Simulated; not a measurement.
# B3LiCa4N5C, PBE: a self-consistent calculation at fixed positions

Program: an electronic-structure code (development build), plane waves with its own PAW datasets. The cell is a crystal's, with a point defect. It was generated, and needn't be a real material.

## Input

Lengths are in Å, energies in eV and positions fractional. Keys for the starting density, mixing and convergence are left out.

```yaml
crystal:
  lattice:
    - [-3.539939, 3.534614, 3.527258]
    - [3.540783, -3.550257, 3.543746]
    - [3.531065, 3.541383, -3.542902]
  atoms:
    - { symbol: B, position: [0.993366, 0.499546, 0.502552] }
    - { symbol: B, position: [0.498602, 0.006715, 0.50009] }
    - { symbol: B, position: [0.494369, 0.494036, 0.995578] }
    - { symbol: Li, position: [0.99873, 0.00186, 0.00039] }
    - { symbol: Ca, position: [0.496229, 0.496535, 0.503232] }
    - { symbol: Ca, position: [0.496144, 0.003089, 0.997895] }
    - { symbol: Ca, position: [0.998015, 0.0047, 0.495936] }
    - { symbol: Ca, position: [0.993673, 0.49534, 0.994908] }
    - { symbol: "N", position: [0.006627, 0.326229, 0.319108] }
    - { symbol: "N", position: [0.311545, 0.994789, 0.30581] }
    - { symbol: "N", position: [0.996404, 0.686747, 0.684272] }
    - { symbol: "N", position: [0.695499, 0.002833, 0.689535] }
    - { symbol: C, position: [0.317243, 0.318679, 0.002322] }
    - { symbol: "N", position: [0.693688, 0.687198, 6.1e-05] }
kpoints:
  mp_grid: { grid: [4, 4, 4], shift: [0.5, 0.0, 0.0] }
magnetization:
  spin_polarized: false
scf:
  occupations: { method: methfessel_paxton, width: 0.0709 }
hamiltonian:
  pseudopotentials: { kind: paw }
  xc: pbe
total_charge: 2
basis:
  ecutwfc: 420
```

## Result

- Free energy: -10134.9457 eV per cell, -723.9247 eV per atom (its zero depends on the PAW datasets)
- Energy extrapolated to zero smearing: -10134.9460 eV per cell
- Valence electrons: 79
- k-points at the start of the run: 32
- Spin: not polarised

Electrons near each atom are the smooth valence density's integral over a sphere (radii in Å: B 1.15, Li 1.40, Ca 1.40, N 1.02, C 1.06). The spheres may overlap, only waves up to 11 Å⁻¹ are summed, and the values aren't ionic charges.

| Atom | Electrons |
|---|---|
| B 1 | 4.67 |
| B 2 | 4.37 |
| B 3 | 4.35 |
| Li 4 | 3.17 |
| Ca 5 | 8.46 |
| Ca 6 | 8.44 |
| Ca 7 | 8.45 |
| Ca 8 | 8.47 |
| N 9 | 5.05 |
| N 10 | 5.05 |
| N 11 | 5.06 |
| N 12 | 4.95 |
| C 13 | 4.03 |
| N 14 | 4.92 |

Long-wave Fourier components of the smooth valence density, as its integral over the cell times exp(-iG·r), in electrons:

| h k l | d, Å | Re | Im |
|---|---|---|---|
| 0 1 -1 | 5.013 | 2.83 | 1.30 |
| 1 -1 0 | 5.008 | 1.32 | -0.40 |
| 0 1 0 | 5.001 | 2.36 | 0.21 |
| 1 0 -1 | 5.000 | 3.01 | 0.97 |
| 0 0 1 | 4.996 | 1.38 | 0.32 |
| 1 0 0 | 4.991 | 3.21 | 1.04 |
| 1 -1 1 | 3.538 | -9.71 | -0.68 |
| 1 -1 -1 | 3.536 | -9.37 | -0.80 |
| 1 1 -1 | 3.535 | -7.61 | -1.27 |
| 1 -2 1 | 2.895 | -9.40 | -1.85 |
| 0 2 -1 | 2.893 | -8.94 | -0.31 |
| 1 -2 0 | 2.892 | -9.08 | -1.00 |
| 1 1 -2 | 2.890 | -8.48 | -0.18 |
| 0 1 -2 | 2.890 | -9.30 | 0.09 |

This state isn't known to be the ground state.
